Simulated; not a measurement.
# Hf6Si6Ni4, r2SCAN: a self-consistent calculation at fixed positions

Program: an electronic-structure code (development build), plane waves with its own PAW datasets. The cell is a slab in vacuum. It was generated, and needn't be a real material.

## Input

Lengths are in Å, energies in eV and positions fractional. Keys for the starting density, mixing and convergence are left out.

```yaml
crystal:
  lattice:
    - [13.093063, 0.0, 0.0]
    - [-0.008757, -5.384466, 0.0]
    - [0.0, 0.0, 15.041486]
  atoms:
    - { symbol: Hf, position: [0.762368, 0.735885, 0.024142] }
    - { symbol: Hf, position: [0.280884, 0.483208, 0.197226] }
    - { symbol: Si, position: [0.754331, 0.57674, 0.204882] }
    - { symbol: Si, position: [0.233139, 0.63987, 0.025502] }
    - { symbol: Si, position: [0.942699, 0.823269, 0.026608] }
    - { symbol: Si, position: [0.455573, 0.51944, 0.214808] }
    - { symbol: Si, position: [0.027503, 0.465898, 0.206363] }
    - { symbol: Si, position: [0.53406, 0.832842, 0.027412] }
    - { symbol: Ni, position: [0.910127, 0.749521, 0.1775] }
    - { symbol: Ni, position: [0.395095, 0.455104, 0.062788] }
    - { symbol: Ni, position: [0.073085, 0.479304, 0.077718] }
    - { symbol: Ni, position: [0.569617, 0.751158, 0.15912] }
    - { symbol: Hf, position: [0.898091, 0.282908, 0.099694] }
    - { symbol: Hf, position: [0.374727, 0.994033, 0.155603] }
    - { symbol: Hf, position: [0.111303, 0.035086, 0.117603] }
    - { symbol: Hf, position: [0.621968, 0.229599, 0.108475] }
kpoints:
  mp_grid: { grid: [2, 4, 1], shift: [0.0, 0.5, 0.0] }
magnetization:
  spin_polarized: false
scf:
  occupations: { method: fermi_dirac }
  lower_state_search: "off"
hamiltonian:
  pseudopotentials: { kind: paw }
  xc: r2scan
basis:
  ecutwfc: 500
```

## Result

- Free energy: -121601.9503 eV per cell, -7600.1219 eV per atom (its zero depends on the PAW datasets)
- Energy extrapolated to zero smearing: -121601.6944 eV per cell
- Valence electrons: 252
- k-points at the start of the run: 4
- Spin: not polarised

Electrons near each atom are the smooth valence density's integral over a sphere (radii in Å: Hf 1.40, Si 1.40, Ni 1.38). The spheres may overlap, only waves up to 11 Å⁻¹ are summed, and the values aren't ionic charges.

| Atom | Electrons |
|---|---|
| Hf 1 | 23.85 |
| Hf 2 | 24.10 |
| Si 3 | 3.13 |
| Si 4 | 3.10 |
| Si 5 | 3.49 |
| Si 6 | 3.73 |
| Si 7 | 3.74 |
| Si 8 | 3.37 |
| Ni 9 | 17.82 |
| Ni 10 | 17.56 |
| Ni 11 | 18.09 |
| Ni 12 | 18.02 |
| Hf 13 | 23.91 |
| Hf 14 | 23.70 |
| Hf 15 | 23.73 |
| Hf 16 | 23.64 |

Long-wave Fourier components of the smooth valence density, as the integral over the cell of the density times exp(-iG·r), in electrons:

| h k l | d, Å | Re | Im |
|---|---|---|---|
| 0 0 1 | 15.041 | 171 | -156 |
| 1 0 0 | 13.093 | 1.88 | -2.43 |
| 1 0 1 | 9.876 | -10.1 | 14.1 |
| 1 0 -1 | 9.876 | 22.7 | 7.21 |
| 0 0 2 | 7.521 | 14.5 | -178 |
| 2 0 0 | 6.546 | 3.95 | 18.1 |
| 1 0 2 | 6.521 | 4.94 | 28.0 |
| 1 0 -2 | 6.521 | 20.2 | 32.8 |
| 2 0 1 | 6.003 | 18.3 | -2.02 |
| 2 0 -1 | 6.003 | -11.0 | 13.5 |
| 0 1 0 | 5.385 | -20.5 | 5.56 |
| 0 1 1 | 5.069 | -12.3 | 9.57 |
| 0 1 -1 | 5.069 | -11.7 | -9.78 |
| 0 0 3 | 5.014 | -73.0 | -89.0 |

This state isn't known to be the ground state. Spin polarisation was switched off, and a magnetic state may lie much lower.
